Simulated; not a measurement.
# Te6S2, a composed functional: a self-consistent calculation at fixed positions

Program: an electronic-structure code (development build), plane waves with its own PAW datasets. The cell is a known structure type with other elements put in, then strained and with its atoms displaced. It was generated, and needn't be a real material.

## Input

Lengths are in Å, energies in eV and positions fractional. Keys for the starting density, mixing and convergence are left out.

```yaml
crystal:
  lattice:
    - [0.068689, 6.74967, -0.004323]
    - [6.69677, 0.068689, 0.045848]
    - [3.3392, 3.413284, -6.360857]
  atoms:
    - { symbol: Te, position: [0.977016, 0.009978, 0.025706] }
    - { symbol: Te, position: [0.747137, 0.220378, 0.490865] }
    - { symbol: Te, position: [0.410952, 0.361457, 0.746718] }
    - { symbol: Te, position: [0.613626, 0.104416, 0.241636] }
    - { symbol: Te, position: [0.876407, 0.847412, 0.751368] }
    - { symbol: Te, position: [0.133032, 0.630639, 0.259343] }
    - { symbol: S, position: [0.496706, 0.492251, 0.992564] }
    - { symbol: S, position: [0.245594, 0.781664, 0.484724] }
kpoints:
  mp_grid: { grid: [2, 2, 2], shift: [0, 0, 0] }
magnetization:
  spin_polarized: false
scf:
  occupations: { method: fermi_dirac }
hamiltonian:
  pseudopotentials: { kind: paw }
  xc: { exchange: pbe, correlation: pbe, exx: { coeff: 0.173 } }
total_charge: 1
basis:
  ecutwfc: 420
```

## Result

The hybrid ran on the mesh above. Its free energy and density were then corrected to a 3×3×3 mesh, by adding the change that a PBE run showed between the two meshes.

- Free energy: -43700.3136 eV per cell, -5462.5392 eV per atom (its zero depends on the PAW datasets)
- Valence electrons: 107
- k-points at the start of the run: 8
- Spin: not polarised

Electrons near each atom are the smooth valence density's integral over a sphere (radii in Å: Te 1.40, S 1.32). The spheres may overlap, only waves up to 11 Å⁻¹ are summed, and the values aren't ionic charges.

| Atom | Electrons |
|---|---|
| Te 1 | 14.04 |
| Te 2 | 13.97 |
| Te 3 | 13.90 |
| Te 4 | 14.04 |
| Te 5 | 13.86 |
| Te 6 | 13.84 |
| S 7 | 5.02 |
| S 8 | 5.07 |

Long-wave Fourier components of the smooth valence density, as its integral over the cell times exp(-iG·r), in electrons:

| h k l | d, Å | Re | Im |
|---|---|---|---|
| 0 0 1 | 6.381 | -0.37 | -3.21 |
| 1 0 1 | 5.970 | 4.90 | -8.72 |
| 0 1 0 | 5.963 | 12.7 | -7.28 |
| 1 0 0 | 5.962 | 5.44 | 11.7 |
| 0 1 1 | 5.896 | 6.96 | 1.63 |
| 1 1 1 | 4.802 | 0.13 | -2.52 |
| 1 -1 0 | 4.705 | -0.73 | -1.58 |
| 1 1 0 | 3.853 | 27.7 | 47.0 |
| 1 1 2 | 3.821 | 30.1 | -42.1 |
| 1 -1 1 | 3.806 | 35.1 | 44.0 |
| 1 -1 -1 | 3.768 | 21.8 | -41.5 |
| 0 1 -1 | 3.613 | 5.47 | 9.88 |
| 1 0 2 | 3.601 | 10.2 | 6.36 |
| 1 0 -1 | 3.596 | 8.79 | -2.49 |

This state isn't known to be the ground state.
